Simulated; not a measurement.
# Ni2BrMn, r2SCAN with spin-orbit coupling: a self-consistent calculation at fixed positions

Program: an electronic-structure code (development build), plane waves with its own PAW datasets. The cell is a known structure type with other elements put in, then strained and with its atoms displaced. It was generated, and needn't be a real material.

## Input

Lengths are in Å, energies in eV and positions fractional. Keys for the starting density, mixing and convergence are left out.

```yaml
crystal:
  lattice:
    - [-0.058521, 3.093485, 3.095051]
    - [3.075247, -0.032119, 3.06865]
    - [3.079923, 3.071759, -0.036795]
  atoms:
    - { symbol: Ni, position: [0.252733, 0.258509, 0.243142] }
    - { symbol: Ni, position: [0.758465, 0.743605, 0.751516] }
    - { symbol: Br, position: [0.522425, 0.495439, 0.493524] }
    - { symbol: Mn, position: [0.996718, 0.993836, 0.999951] }
kpoints:
  mp_grid: { grid: [5, 5, 5], shift: [0.5, 0.0, 0.5] }
magnetization:
  noncollinear: true
  spin_orbit: true
scf:
  occupations: { method: gaussian, width: 0.0152 }
hamiltonian:
  pseudopotentials: { kind: paw_fr }
  xc: r2scan
basis:
  ecutwfc: 500
```

## Result

- Free energy: -18374.3724 eV per cell, -4593.5931 eV per atom (its zero depends on the PAW datasets)
- Energy extrapolated to zero smearing: -18374.3716 eV per cell
- Valence electrons: 58
- k-points at the start of the run: 63
- Spin: spinor wavefunctions, with every site's spin moment under 0.01 μB

Electrons near each atom are the smooth valence density's integral over a sphere (radii in Å: Ni 1.38, Br 1.40, Mn 1.40). The spheres may overlap, only waves up to 11 Å⁻¹ are summed, and the values aren't ionic charges.

| Atom | Electrons |
|---|---|
| Ni 1 | 17.46 |
| Ni 2 | 17.47 |
| Br 3 | 6.08 |
| Mn 4 | 14.17 |

Long-wave Fourier components of the smooth valence density, as its integral over the cell times exp(-iG·r), in electrons:

| h k l | d, Å | Re | Im |
|---|---|---|---|
| 1 0 0 | 3.623 | 8.40 | 0.73 |
| 0 0 1 | 3.589 | 8.60 | -0.13 |
| 0 1 0 | 3.582 | 6.43 | 0.35 |
| 1 1 1 | 3.533 | 7.86 | 0.93 |
| 0 1 1 | 3.106 | -14.2 | 0.34 |
| 1 1 0 | 3.100 | -14.2 | 1.47 |
| 1 0 1 | 3.098 | -14.1 | 0.45 |
| 1 0 -1 | 2.217 | 32.2 | -1.23 |
| 1 -1 0 | 2.213 | 32.2 | -1.00 |
| 0 1 -1 | 2.195 | 31.9 | -0.23 |
| 2 1 1 | 2.187 | 31.8 | -0.95 |
| 1 1 2 | 2.175 | 31.7 | 0.27 |
| 1 2 1 | 2.172 | 31.6 | 0.04 |
| 1 -1 -1 | 1.891 | 5.75 | 0.01 |

A later search on this cell and these settings reached a state 810 meV per atom lower, so the state above isn't the ground state.
